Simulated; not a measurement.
# N2W2, PBE with spin-orbit coupling: a self-consistent calculation at fixed positions

Program: an electronic-structure code (development build), plane waves with its own PAW datasets. The cell is strained, with displaced atoms. It was generated, and needn't be a real material.

## Input

Lengths are in Å, energies in eV and positions fractional. Keys for the starting density, mixing and convergence are left out.

```yaml
crystal:
  lattice:
    - [-2.203174, 4.265291, 2.0814]
    - [2.108322, -0.027149, 2.040847]
    - [2.08027, 2.070743, 0.000902]
  atoms:
    - { symbol: "N", position: [0.2472, 0.751059, 0.496241] }
    - { symbol: "N", position: [0.753513, 0.218182, 0.537998] }
    - { symbol: W, position: [0.00643, 0.993152, 0.00214], spin: 1, spin_axis: [0.70873, 0.70548, 0.00031] }
    - { symbol: W, position: [0.497869, 0.521262, 0.9872], spin: 1, spin_axis: [0.70873, 0.70548, 0.00031] }
kpoints:
  mp_grid: { grid: [4, 7, 7], shift: [0.5, 0.5, 0.5] }
magnetization:
  noncollinear: true
  spin_orbit: true
scf:
  occupations: { method: methfessel_paxton, width: 0.1572 }
hamiltonian:
  pseudopotentials: { kind: paw_fr }
  xc: pbe
basis:
  ecutwfc: 420
```

## Result

- Free energy: -21584.6513 eV per cell, -5396.1628 eV per atom (its zero depends on the PAW datasets)
- Energy extrapolated to zero smearing: -21584.6511 eV per cell
- Valence electrons: 38
- k-points at the start of the run: 196
- Spin: spinor wavefunctions, with every site's spin moment under 0.01 μB

Electrons near each atom are the smooth valence density's integral over a sphere (radii in Å: N 1.02, W 1.40). The spheres may overlap, only waves up to 11 Å⁻¹ are summed, and the values aren't ionic charges.

| Atom | Electrons |
|---|---|
| N 1 | 5.40 |
| N 2 | 5.36 |
| W 3 | 13.39 |
| W 4 | 13.35 |

Long-wave Fourier components of the smooth valence density, as the integral over the cell of the density times exp(-iG·r), in electrons:

| h k l | d, Å | Re | Im |
|---|---|---|---|
| 1 0 0 | 4.918 | 0.16 | -0.58 |
| 0 1 1 | 2.516 | 0.18 | 0.49 |
| 1 0 1 | 2.507 | -0.84 | -0.78 |
| 0 1 0 | 2.481 | 0.65 | 1.09 |
| 2 0 0 | 2.459 | 5.74 | -0.29 |
| 1 -1 0 | 2.427 | 5.58 | 0.93 |
| 1 1 1 | 2.388 | 5.40 | -0.21 |
| 0 0 1 | 2.386 | 5.45 | 0.98 |
| 1 -1 -1 | 2.117 | 13.4 | 0.03 |
| 2 0 1 | 2.107 | 13.1 | -0.44 |
| 1 1 0 | 2.050 | 12.5 | -0.07 |
| 2 -1 0 | 1.962 | -0.60 | -1.03 |
| 1 0 -1 | 1.907 | 0.48 | 0.19 |
| 2 1 1 | 1.905 | -0.28 | -0.08 |

This state isn't known to be the ground state.
